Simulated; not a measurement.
# CsAs3Cd4, PBE: a self-consistent calculation at fixed positions

Program: an electronic-structure code (development build), plane waves with its own PAW datasets. The cell is a known structure type with other elements put in, then strained and with its atoms displaced. It was generated, and needn't be a real material.

## Input

Lengths are in Å, energies in eV and positions fractional. Keys for the starting density, mixing and convergence are left out.

```yaml
crystal:
  lattice:
    - [4.609757, -0.007722, 0.027049]
    - [-0.007722, 4.499669, -0.095744]
    - [0.068412, -0.242158, 11.379095]
  atoms:
    - { symbol: Cs, position: [0.054453, 0.92248, 0.51166] }
    - { symbol: As, position: [0.482992, 0.589581, 0.302028] }
    - { symbol: As, position: [0.453314, 0.505544, 0.713237] }
    - { symbol: As, position: [0.040014, 0.948854, 0.981334] }
    - { symbol: Cd, position: [0.00013, 0.413719, 0.148114] }
    - { symbol: Cd, position: [0.414773, 0.092529, 0.149808] }
    - { symbol: Cd, position: [0.991194, 0.433262, 0.852038] }
    - { symbol: Cd, position: [0.515353, 0.960013, 0.832636] }
kpoints:
  mp_grid: { grid: [4, 4, 2], shift: [0.0, 0.5, 0.0] }
magnetization:
  spin_polarized: false
scf:
  occupations: { method: fermi_dirac }
  lower_state_search: "off"
hamiltonian:
  pseudopotentials: { kind: paw }
  xc: pbe
basis:
  ecutwfc: 420
```

## Result

- Free energy: -53257.2673 eV per cell, -6657.1584 eV per atom (its zero depends on the PAW datasets)
- Energy extrapolated to zero smearing: -53257.2639 eV per cell
- Valence electrons: 134
- k-points at the start of the run: 16
- Spin: not polarised

Electrons near each atom are the smooth valence density's integral over a sphere (radii in Å: Cs 1.40, As 1.40, Cd 1.40). The spheres may overlap, only waves up to 11 Å⁻¹ are summed, and the values aren't ionic charges.

| Atom | Electrons |
|---|---|
| Cs 1 | 6.69 |
| As 2 | 13.85 |
| As 3 | 14.07 |
| As 4 | 14.10 |
| Cd 5 | 18.78 |
| Cd 6 | 18.83 |
| Cd 7 | 18.76 |
| Cd 8 | 18.82 |

Long-wave Fourier components of the smooth valence density, as its integral over the cell times exp(-iG·r), in electrons:

| h k l | d, Å | Re | Im |
|---|---|---|---|
| 0 0 1 | 11.371 | 42.4 | 3.82 |
| 0 0 2 | 5.685 | -27.8 | 2.73 |
| 1 0 0 | 4.609 | -4.98 | -15.9 |
| 0 1 0 | 4.497 | -5.99 | -6.70 |
| 1 0 1 | 4.290 | 10.6 | -4.61 |
| 1 0 -1 | 4.254 | 22.7 | -2.70 |
| 0 1 -1 | 4.244 | 18.7 | -14.3 |
| 0 1 1 | 4.122 | 4.86 | -11.1 |
| 0 0 3 | 3.790 | -35.1 | -2.45 |
| 0 1 -2 | 3.602 | 44.5 | 3.84 |
| 1 0 2 | 3.601 | 26.3 | 0.57 |
| 1 0 -2 | 3.560 | 45.0 | 1.77 |
| 0 1 2 | 3.456 | 10.9 | 5.56 |
| 1 -1 0 | 3.224 | -15.1 | 6.15 |

This state isn't known to be the ground state.
